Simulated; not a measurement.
# La2Co2O3Se2, PBE: a self-consistent calculation at fixed positions

Program: an electronic-structure code (development build), plane waves with its own PAW datasets. The cell matches entry 4103719 of the Crystallography Open Database, at 1.031 times its volume per atom.

## Input

Lengths are in Å, energies in eV and positions fractional. Keys for the starting density, mixing and convergence are left out.

```yaml
crystal:
  lattice:
    - [0.0, 4.093648, 0.0]
    - [4.093648, 0.0, 0.0]
    - [2.046824, 2.046824, -9.266812]
  atoms:
    - { symbol: La, position: [0.68311, 0.68311, 0.63378] }
    - { symbol: La, position: [0.31689, 0.31689, 0.36622] }
    - { symbol: Co, position: [0.0, 0.5, 0.0] }
    - { symbol: Co, position: [0.5, 0.0, 0.0] }
    - { symbol: O, position: [0.25, 0.75, 0.5] }
    - { symbol: O, position: [0.75, 0.25, 0.5] }
    - { symbol: O, position: [0.5, 0.5, 0.0] }
    - { symbol: Se, position: [0.09517, 0.09517, 0.80966] }
    - { symbol: Se, position: [0.90483, 0.90483, 0.19034] }
kpoints:
  mp_grid: { grid: [5, 5, 2], shift: [0.5, 0.5, 0.5] }
magnetization:
  spin_polarized: false
scf:
  occupations: { method: fermi_dirac }
  lower_state_search: "off"
hamiltonian:
  pseudopotentials: { kind: paw }
  xc: pbe
basis:
  ecutwfc: 420
```

## Result

- Free energy: -35401.4024 eV per cell, -3933.4892 eV per atom (its zero depends on the PAW datasets)
- Energy extrapolated to zero smearing: -35401.2459 eV per cell
- Valence electrons: 106
- k-points at the start of the run: 15
- Spin: not polarised

Electrons near each atom are the smooth valence density's integral over a sphere (radii in Å: La 1.40, Co 1.39, O 0.95, Se 1.40). The spheres may overlap, only waves up to 11 Å⁻¹ are summed, and the values aren't ionic charges.

| Atom | Electrons |
|---|---|
| La 1 | 8.24 |
| La 2 | 8.24 |
| Co 3 | 16.43 |
| Co 4 | 16.43 |
| O 5 | 5.70 |
| O 6 | 5.70 |
| O 7 | 5.58 |
| Se 8 | 15.03 |
| Se 9 | 15.03 |

Long-wave Fourier components of the smooth valence density, as its integral over the cell times exp(-iG·r), in electrons:

| h k l | d, Å | Re | Im |
|---|---|---|---|
| 0 0 1 | 9.267 | 25.1 | 0.00 |
| 0 0 2 | 4.633 | 24.6 | 0.00 |
| 0 1 0 | 3.997 | 11.1 | 0.00 |
| 0 1 1 | 3.997 | 11.1 | 0.00 |
| 1 0 0 | 3.997 | 11.1 | 0.00 |
| 1 0 1 | 3.997 | 11.1 | 0.00 |
| 0 1 2 | 3.413 | -0.65 | 0.00 |
| 0 1 -1 | 3.413 | -0.65 | 0.00 |
| 1 0 2 | 3.413 | -0.65 | 0.00 |
| 1 0 -1 | 3.413 | -0.65 | 0.00 |
| 0 0 3 | 3.089 | 7.43 | 0.00 |
| 1 1 1 | 2.895 | -0.45 | 0.00 |
| 1 -1 0 | 2.895 | -0.45 | 0.00 |
| 1 1 0 | 2.763 | -8.40 | 0.00 |

This state isn't known to be the ground state.
